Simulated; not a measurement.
# SnRb2Tm6, PBE: a self-consistent calculation at fixed positions

Program: an electronic-structure code (development build), plane waves with its own PAW datasets. The cell is a known structure type with other elements put in, at an estimated volume. It was generated, and needn't be a real material.

## Input

Lengths are in Å, energies in eV and positions fractional. Keys for the starting density, mixing and convergence are left out.

```yaml
crystal:
  lattice:
    - [0.0, 5.21946178, 5.21946178]
    - [5.21946178, 0.0, 5.21946178]
    - [5.21946178, 5.21946178, 0.0]
  atoms:
    - { symbol: Sn, position: [0.0, 0.0, 0.0] }
    - { symbol: Rb, position: [0.25, 0.25, 0.25] }
    - { symbol: Rb, position: [0.75, 0.75, 0.75] }
    - { symbol: Tm, position: [0.755, 0.245, 0.245], spin: 2.0 }
    - { symbol: Tm, position: [0.245, 0.755, 0.245], spin: 2.0 }
    - { symbol: Tm, position: [0.245, 0.755, 0.755], spin: 2.0 }
    - { symbol: Tm, position: [0.755, 0.245, 0.755], spin: 2.0 }
    - { symbol: Tm, position: [0.245, 0.245, 0.755], spin: 2.0 }
    - { symbol: Tm, position: [0.755, 0.755, 0.245], spin: 2.0 }
kpoints:
  mp_grid: { grid: [3, 3, 3], shift: [0.0, 0.0, 0.0] }
magnetization:
  spin_polarized: true
scf:
  occupations: { method: fermi_dirac }
hamiltonian:
  pseudopotentials: { kind: paw }
  xc: pbe
basis:
  ecutwfc: 420
```

## Result

- Free energy: -90020.9530 eV per cell, -10002.3281 eV per atom (its zero depends on the PAW datasets)
- Energy extrapolated to zero smearing: -90020.2232 eV per cell
- Valence electrons: 170
- k-points at the start of the run: 14 (the crystal's symmetry wasn't imposed)
- Spin: collinear
- Total spin moment of the cell: about 6.9 μB

Electrons near each atom are the smooth valence density's integral over a sphere (radii in Å: Sn 1.40, Rb 1.40, Tm 1.40). The spheres may overlap, only waves up to 11 Å⁻¹ are summed, and the values aren't ionic charges. The spin moments are the program's own, from other spheres that don't overlap.

| Atom | Electrons | Spin moment, μB |
|---|---|---|
| Sn 1 | 13.21 | -0.01 |
| Rb 2 | 7.59 | -0.03 |
| Rb 3 | 7.59 | -0.02 |
| Tm 4 | 21.00 | 1.22 |
| Tm 5 | 21.00 | 1.22 |
| Tm 6 | 21.00 | 1.22 |
| Tm 7 | 21.00 | 1.22 |
| Tm 8 | 21.00 | 1.22 |
| Tm 9 | 21.00 | 1.22 |

Long-wave Fourier components of the smooth valence density, as its integral over the cell times exp(-iG·r), in electrons:

| h k l | d, Å | Re | Im |
|---|---|---|---|
| 0 0 1 | 6.027 | 16.0 | 0.00 |
| 0 1 0 | 6.027 | 16.0 | 0.00 |
| 1 0 0 | 6.027 | 16.0 | 0.00 |
| 1 1 1 | 6.027 | 16.0 | 0.00 |
| 0 1 1 | 5.220 | 37.9 | 0.00 |
| 1 0 1 | 5.220 | 37.9 | 0.00 |
| 1 1 0 | 5.220 | 37.9 | 0.00 |
| 0 1 -1 | 3.691 | -14.7 | 0.00 |
| 1 0 -1 | 3.691 | -14.7 | 0.00 |
| 1 1 2 | 3.691 | -14.7 | 0.00 |
| 1 2 1 | 3.691 | -14.7 | 0.00 |
| 1 -1 0 | 3.691 | -14.7 | 0.00 |
| 2 1 1 | 3.691 | -14.7 | 0.00 |
| 0 1 2 | 3.147 | 7.48 | 0.00 |

This state isn't known to be the ground state. An open f shell has many self-consistent states, and a run often ends in a higher one.
